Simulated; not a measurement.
# Ge2Lu2Au2, PBE: a self-consistent calculation at fixed positions

Program: an electronic-structure code (development build), plane waves with its own PAW datasets. The cell is a known structure type with other elements put in, then strained and with its atoms displaced. It was generated, and needn't be a real material.

## Input

Lengths are in Å, energies in eV and positions fractional. Keys for the starting density, mixing and convergence are left out.

```yaml
crystal:
  lattice:
    - [4.383104, -0.010326, -0.017812]
    - [-2.200494, 3.789837, -0.053988]
    - [-0.027792, -0.113315, 6.846463]
  atoms:
    - { symbol: Ge, position: [0.343874, 0.698214, 0.26806] }
    - { symbol: Ge, position: [0.739649, 0.369113, 0.794146] }
    - { symbol: Lu, position: [0.005112, 0.989529, 0.020079] }
    - { symbol: Lu, position: [0.0041, 0.980871, 0.489846] }
    - { symbol: Au, position: [0.325697, 0.697608, 0.665966] }
    - { symbol: Au, position: [0.668251, 0.384321, 0.191898] }
kpoints:
  mp_grid: { grid: [5, 5, 3], shift: [0.5, 0.5, 0.0] }
magnetization:
  spin_polarized: false
scf:
  occupations: { method: fermi_dirac }
  lower_state_search: "off"
hamiltonian:
  pseudopotentials: { kind: paw }
  xc: pbe
basis:
  ecutwfc: 420
```

## Result

- Free energy: -64356.5797 eV per cell, -10726.0966 eV per atom (its zero depends on the PAW datasets)
- Energy extrapolated to zero smearing: -64356.5635 eV per cell
- Valence electrons: 116
- k-points at the start of the run: 38
- Spin: not polarised

Electrons near each atom are the smooth valence density's integral over a sphere (radii in Å: Ge 1.40, Lu 1.40, Au 1.40). The spheres may overlap, only waves up to 11 Å⁻¹ are summed, and the values aren't ionic charges.

| Atom | Electrons |
|---|---|
| Ge 1 | 13.30 |
| Ge 2 | 13.20 |
| Lu 3 | 23.09 |
| Lu 4 | 23.06 |
| Au 5 | 18.12 |
| Au 6 | 18.23 |

Long-wave Fourier components of the smooth valence density, as the integral over the cell of the density times exp(-iG·r), in electrons:

| h k l | d, Å | Re | Im |
|---|---|---|---|
| 0 0 1 | 6.843 | -0.60 | -5.90 |
| 1 -1 0 | 3.801 | 11.7 | -7.61 |
| 1 0 0 | 3.784 | 18.7 | 0.46 |
| 0 1 0 | 3.783 | 12.7 | 9.89 |
| 0 0 2 | 3.422 | 1.15 | -14.4 |
| 0 1 -1 | 3.358 | -1.76 | -11.8 |
| 1 0 -1 | 3.346 | -0.66 | 11.0 |
| 1 -1 1 | 3.336 | -2.41 | -20.3 |
| 1 -1 -1 | 3.309 | 6.98 | -2.04 |
| 1 0 1 | 3.279 | 2.69 | 15.6 |
| 0 1 1 | 3.265 | -3.90 | -14.7 |
| 0 1 -2 | 2.581 | 40.1 | -1.58 |
| 1 0 -2 | 2.569 | 46.6 | -7.22 |
| 1 -1 2 | 2.555 | 46.7 | -0.26 |

This state isn't known to be the ground state.
